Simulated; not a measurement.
# Tb2NiO5Ba, r2SCAN: a self-consistent calculation at fixed positions

Program: an electronic-structure code (development build), plane waves with its own PAW datasets. The cell is a known structure type with other elements put in, then strained and with its atoms displaced. It was generated, and needn't be a real material.

## Input

Lengths are in Å, energies in eV and positions fractional. Keys for the starting density, mixing and convergence are left out.

```yaml
crystal:
  lattice:
    - [0.049445, 5.750424, 0.104184]
    - [3.705193, 0.032071, -0.006557]
    - [1.887272, 2.788666, -5.445217]
  atoms:
    - { symbol: Tb, position: [0.208525, 0.201452, 0.607549] }
    - { symbol: Tb, position: [0.78966, 0.829368, 0.416991] }
    - { symbol: Ni, position: [0.981297, 0.487338, 0.02882] }
    - { symbol: O, position: [0.409752, 0.650138, 0.714685] }
    - { symbol: O, position: [0.894539, 0.63128, 0.703276] }
    - { symbol: O, position: [0.609011, 0.343743, 0.269125] }
    - { symbol: O, position: [0.109078, 0.354137, 0.303619] }
    - { symbol: O, position: [0.014039, 0.998356, 0.984097] }
    - { symbol: Ba, position: [0.512005, 0.971036, 0.978364] }
kpoints:
  mp_grid: { grid: [4, 5, 4], shift: [0.5, 0.5, 0.0] }
magnetization:
  spin_polarized: false
scf:
  occupations: { method: fermi_dirac }
  lower_state_search: standard
hamiltonian:
  pseudopotentials: { kind: paw }
  xc: r2scan
basis:
  ecutwfc: 500
```

## Result

- Free energy: -34566.5438 eV per cell, -3840.7271 eV per atom (its zero depends on the PAW datasets)
- Valence electrons: 96
- Spin: not polarised

Electrons near each atom are the smooth valence density's integral over a sphere (radii in Å: Tb 1.40, Ni 1.38, O 0.95, Ba 1.40). The spheres may overlap, only waves up to 11 Å⁻¹ are summed, and the values aren't ionic charges.

| Atom | Electrons |
|---|---|
| Tb 1 | 17.09 |
| Tb 2 | 17.12 |
| Ni 3 | 18.25 |
| O 4 | 5.74 |
| O 5 | 5.74 |
| O 6 | 5.72 |
| O 7 | 5.70 |
| O 8 | 5.87 |
| Ba 9 | 7.44 |

Long-wave Fourier components of the smooth valence density, as its integral over the cell times exp(-iG·r), in electrons:

| h k l | d, Å | Re | Im |
|---|---|---|---|
| 0 0 1 | 5.491 | -3.01 | 0.55 |
| 1 0 0 | 5.171 | 22.4 | 2.37 |
| 1 0 1 | 5.016 | 24.0 | -1.84 |
| 0 1 1 | 3.515 | -12.6 | 1.88 |
| 0 1 0 | 3.506 | -7.15 | -1.67 |
| 1 0 -1 | 3.140 | -4.78 | 3.00 |
| 1 1 1 | 3.139 | 13.7 | -5.00 |
| 1 -1 0 | 3.090 | 10.4 | 2.36 |
| 1 0 2 | 3.037 | -1.72 | -0.34 |
| 2 0 1 | 2.873 | 25.4 | -0.17 |
| 0 0 2 | 2.746 | 11.9 | -4.69 |
| 1 1 0 | 2.745 | -28.7 | -2.25 |
| 1 -1 -1 | 2.720 | -29.7 | -6.79 |
| 1 1 2 | 2.706 | -29.7 | 5.45 |

This state isn't known to be the ground state.
